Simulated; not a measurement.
# Eu2Mn2N6Li6, PBE: a self-consistent calculation at fixed positions

Program: an electronic-structure code (development build), plane waves with its own PAW datasets. The cell is a known structure type with other elements put in, then strained and with its atoms displaced. It was generated, and needn't be a real material.

## Input

Lengths are in Å, energies in eV and positions fractional. Keys for the starting density, mixing and convergence are left out.

```yaml
crystal:
  lattice:
    - [6.019436, -0.02327, -0.015441]
    - [-3.029871, 5.262809, 0.030869]
    - [-3.033202, 1.79105, 6.652601]
  atoms:
    - { symbol: Eu, position: [0.332592, 0.65301, 0.009702] }
    - { symbol: Eu, position: [0.656221, 0.334658, 0.98706] }
    - { symbol: Mn, position: [0.059191, 0.937388, 0.195689] }
    - { symbol: Mn, position: [0.938106, 0.064846, 0.80038] }
    - { symbol: "N", position: [0.211573, 0.095025, 0.732242] }
    - { symbol: "N", position: [0.902218, 0.3797, 0.734833] }
    - { symbol: "N", position: [0.61981, 0.795017, 0.731277] }
    - { symbol: "N", position: [0.794614, 0.905577, 0.271579] }
    - { symbol: "N", position: [0.096692, 0.622792, 0.267495] }
    - { symbol: "N", position: [0.38426, 0.211882, 0.26536] }
    - { symbol: Li, position: [0.224775, 0.513485, 0.604137] }
    - { symbol: Li, position: [0.47397, 0.103064, 0.606675] }
    - { symbol: Li, position: [0.899469, 0.762519, 0.61047] }
    - { symbol: Li, position: [0.763255, 0.478277, 0.390236] }
    - { symbol: Li, position: [0.522917, 0.90106, 0.392009] }
    - { symbol: Li, position: [0.105565, 0.242829, 0.387126] }
kpoints:
  mp_grid: { grid: [4, 4, 3], shift: [0.0, 0.0, 0.5] }
magnetization:
  spin_polarized: false
scf:
  occupations: { method: fermi_dirac }
  lower_state_search: "off"
hamiltonian:
  pseudopotentials: { kind: paw }
  xc: pbe
basis:
  ecutwfc: 420
```

## Result

- Free energy: -28858.6599 eV per cell, -1803.6662 eV per atom (its zero depends on the PAW datasets)
- Energy extrapolated to zero smearing: -28857.7393 eV per cell
- Valence electrons: 112
- k-points at the start of the run: 26
- Spin: not polarised

Electrons near each atom are the smooth valence density's integral over a sphere (radii in Å: Eu 1.40, Mn 1.40, N 1.02, Li 1.40). The spheres may overlap, only waves up to 11 Å⁻¹ are summed, and the values aren't ionic charges.

| Atom | Electrons |
|---|---|
| Eu 1 | 14.70 |
| Eu 2 | 14.71 |
| Mn 3 | 15.47 |
| Mn 4 | 15.49 |
| N 5 | 4.77 |
| N 6 | 4.73 |
| N 7 | 4.75 |
| N 8 | 4.77 |
| N 9 | 4.73 |
| N 10 | 4.74 |
| Li 11 | 3.06 |
| Li 12 | 3.08 |
| Li 13 | 3.07 |
| Li 14 | 3.08 |
| Li 15 | 3.07 |
| Li 16 | 3.06 |

Long-wave Fourier components of the smooth valence density, as its integral over the cell times exp(-iG·r), in electrons:

| h k l | d, Å | Re | Im |
|---|---|---|---|
| 0 0 1 | 6.637 | 22.9 | 0.30 |
| 1 -1 -1 | 5.078 | 12.6 | 0.34 |
| 0 1 0 | 5.066 | 12.0 | -0.93 |
| 1 0 0 | 5.036 | 12.6 | -0.32 |
| 0 1 1 | 4.661 | 5.36 | -0.39 |
| 1 -1 0 | 4.620 | 7.46 | 0.04 |
| 1 0 -1 | 4.613 | 5.47 | -0.44 |
| 1 -1 -2 | 3.625 | -15.9 | 0.65 |
| 1 0 1 | 3.597 | -15.0 | -0.60 |
| 0 1 -1 | 3.597 | -15.7 | -0.61 |
| 0 0 2 | 3.318 | -15.9 | 0.18 |
| 0 1 2 | 3.186 | -20.0 | -0.61 |
| 1 0 -2 | 3.163 | -19.5 | -0.13 |
| 1 -1 1 | 3.157 | -17.4 | -0.50 |

This state isn't known to be the ground state.
